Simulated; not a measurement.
# Br4Se4, a composed functional: a self-consistent calculation at fixed positions

Program: an electronic-structure code (development build), plane waves with its own PAW datasets. The cell is a known structure type with other elements put in, at an estimated volume, with no exact symmetry. It was generated, and needn't be a real material.

## Input

Lengths are in Å, energies in eV and positions fractional. Keys for the starting density, mixing and convergence are left out.

```yaml
crystal:
  lattice:
    - [-14.13011268, -0.02967296, -0.1637838]
    - [0.02437447, -3.48983616, 2.71271302]
    - [0.03930594, 3.45896197, 2.6727547]
  atoms:
    - { symbol: Br, position: [0.848029, 0.944344, 0.047043] }
    - { symbol: Br, position: [0.169171, 0.057347, 0.93403] }
    - { symbol: Br, position: [0.668578, 0.400253, 0.59666] }
    - { symbol: Br, position: [0.338354, 0.578109, 0.474795] }
    - { symbol: Se, position: [0.959341, 0.200609, 0.41248] }
    - { symbol: Se, position: [0.046591, 0.404455, 0.183923] }
    - { symbol: Se, position: [0.543431, 0.674652, 0.923102] }
    - { symbol: Se, position: [0.451541, 0.875668, 0.662532] }
kpoints:
  mp_grid: { grid: [2, 4, 4], shift: [0.0, 0.5, 0.0] }
magnetization:
  spin_polarized: false
scf:
  occupations: { method: fermi_dirac, width: 0.0515 }
  lower_state_search: "off"
hamiltonian:
  pseudopotentials: { kind: paw }
  xc: { exchange: { b88: 0.16, rpbe: 0.84 }, correlation: lyp }
basis:
  ecutwfc: 420
```

## Result

- Free energy: -33062.0907 eV per cell, -4132.7613 eV per atom (its zero depends on the PAW datasets)
- Energy extrapolated to zero smearing: -33062.0907 eV per cell
- Valence electrons: 92
- k-points at the start of the run: 16
- Spin: not polarised

Electrons near each atom are the smooth valence density's integral over a sphere (radii in Å: Br 1.40, Se 1.40). The spheres may overlap, only waves up to 11 Å⁻¹ are summed, and the values aren't ionic charges.

| Atom | Electrons |
|---|---|
| Br 1 | 6.10 |
| Br 2 | 6.05 |
| Br 3 | 6.03 |
| Br 4 | 6.33 |
| Se 5 | 15.56 |
| Se 6 | 15.49 |
| Se 7 | 15.25 |
| Se 8 | 15.60 |

Long-wave Fourier components of the smooth valence density, as its integral over the cell times exp(-iG·r), in electrons:

| h k l | d, Å | Re | Im |
|---|---|---|---|
| 1 0 0 | 14.127 | 0.43 | -1.24 |
| 2 0 0 | 7.064 | 38.6 | 0.52 |
| 3 0 0 | 4.709 | 0.99 | -0.91 |
| 0 1 0 | 4.280 | -2.56 | 0.40 |
| 0 0 1 | 4.232 | -0.70 | 0.82 |
| 1 -1 0 | 4.114 | -3.31 | 37.2 |
| 1 1 0 | 4.078 | 0.64 | -37.8 |
| 1 0 -1 | 4.078 | -1.67 | 35.3 |
| 1 0 1 | 4.031 | -2.07 | -32.7 |
| 2 -1 0 | 3.687 | 0.62 | 13.8 |
| 2 0 -1 | 3.665 | 0.51 | -14.1 |
| 2 1 0 | 3.635 | -5.99 | 15.9 |
| 2 0 1 | 3.597 | -2.01 | -19.5 |
| 4 0 0 | 3.532 | 12.0 | 1.21 |

This state isn't known to be the ground state.
